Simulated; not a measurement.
# Ga6Yb2Cu2, r2SCAN: a self-consistent calculation at fixed positions

Program: an electronic-structure code (development build), plane waves with its own PAW datasets. The cell is a crystal's, with a point defect. It was generated, and needn't be a real material.

## Input

Lengths are in Å, energies in eV and positions fractional. Keys for the starting density, mixing and convergence are left out.

```yaml
crystal:
  lattice:
    - [-0.005063, 4.186871, -0.002538]
    - [5.909782, -2.100545, -0.001954]
    - [2.994992, 0.001142, -7.844316]
  atoms:
    - { symbol: Ga, position: [0.000641, 0.00936, 0.505759] }
    - { symbol: Yb, position: [0.984595, 0.99291, 0.000945] }
    - { symbol: Cu, position: [0.388936, 0.781428, 0.810986] }
    - { symbol: Cu, position: [0.611208, 0.219143, 0.196384] }
    - { symbol: Yb, position: [0.744768, 0.508858, 0.874518] }
    - { symbol: Ga, position: [0.238121, 0.49271, 0.130204] }
    - { symbol: Ga, position: [0.245465, 0.50203, 0.61988] }
    - { symbol: Ga, position: [0.743831, 0.494566, 0.376421] }
    - { symbol: Ga, position: [0.381825, 0.776643, 0.304048] }
    - { symbol: Ga, position: [0.599661, 0.217589, 0.694642] }
kpoints:
  mp_grid: { grid: [5, 3, 3], shift: [0.5, 0.0, 0.5] }
magnetization:
  spin_polarized: false
scf:
  occupations: { method: fermi_dirac }
  lower_state_search: standard
hamiltonian:
  pseudopotentials: { kind: paw }
  xc: r2scan
basis:
  ecutwfc: 500
```

## Result

- Free energy: -63616.7029 eV per cell, -6361.6703 eV per atom (its zero depends on the PAW datasets)
- Energy extrapolated to zero smearing: -63616.5648 eV per cell
- Valence electrons: 164
- k-points at the start of the run: 23
- Spin: not polarised

Electrons near each atom are the smooth valence density's integral over a sphere (radii in Å: Ga 1.40, Yb 1.40, Cu 1.40). The spheres may overlap, only waves up to 11 Å⁻¹ are summed, and the values aren't ionic charges.

| Atom | Electrons |
|---|---|
| Ga 1 | 11.62 |
| Yb 2 | 21.99 |
| Cu 3 | 18.73 |
| Cu 4 | 18.66 |
| Yb 5 | 22.34 |
| Ga 6 | 12.14 |
| Ga 7 | 12.12 |
| Ga 8 | 12.04 |
| Ga 9 | 12.24 |
| Ga 10 | 12.30 |

Long-wave Fourier components of the smooth valence density, as its integral over the cell times exp(-iG·r), in electrons:

| h k l | d, Å | Re | Im |
|---|---|---|---|
| 0 0 1 | 7.843 | 21.3 | 6.76 |
| 0 1 1 | 5.539 | -7.93 | -2.68 |
| 0 1 0 | 5.518 | -12.0 | 0.70 |
| 0 1 2 | 3.926 | -13.6 | -8.32 |
| 0 0 2 | 3.921 | -11.2 | 8.49 |
| 1 -1 0 | 3.918 | -11.1 | -7.47 |
| 1 0 0 | 3.911 | -11.8 | 9.27 |
| 0 1 -1 | 3.904 | 15.8 | 7.74 |
| 1 -1 -1 | 3.696 | 5.89 | -6.97 |
| 1 0 1 | 3.693 | 5.70 | 7.02 |
| 1 -1 1 | 3.341 | 5.30 | -2.89 |
| 1 0 -1 | 3.334 | 3.74 | 8.15 |
| 1 0 2 | 2.965 | 28.8 | -1.20 |
| 1 -1 -2 | 2.964 | 28.8 | 1.94 |

This state isn't known to be the ground state.
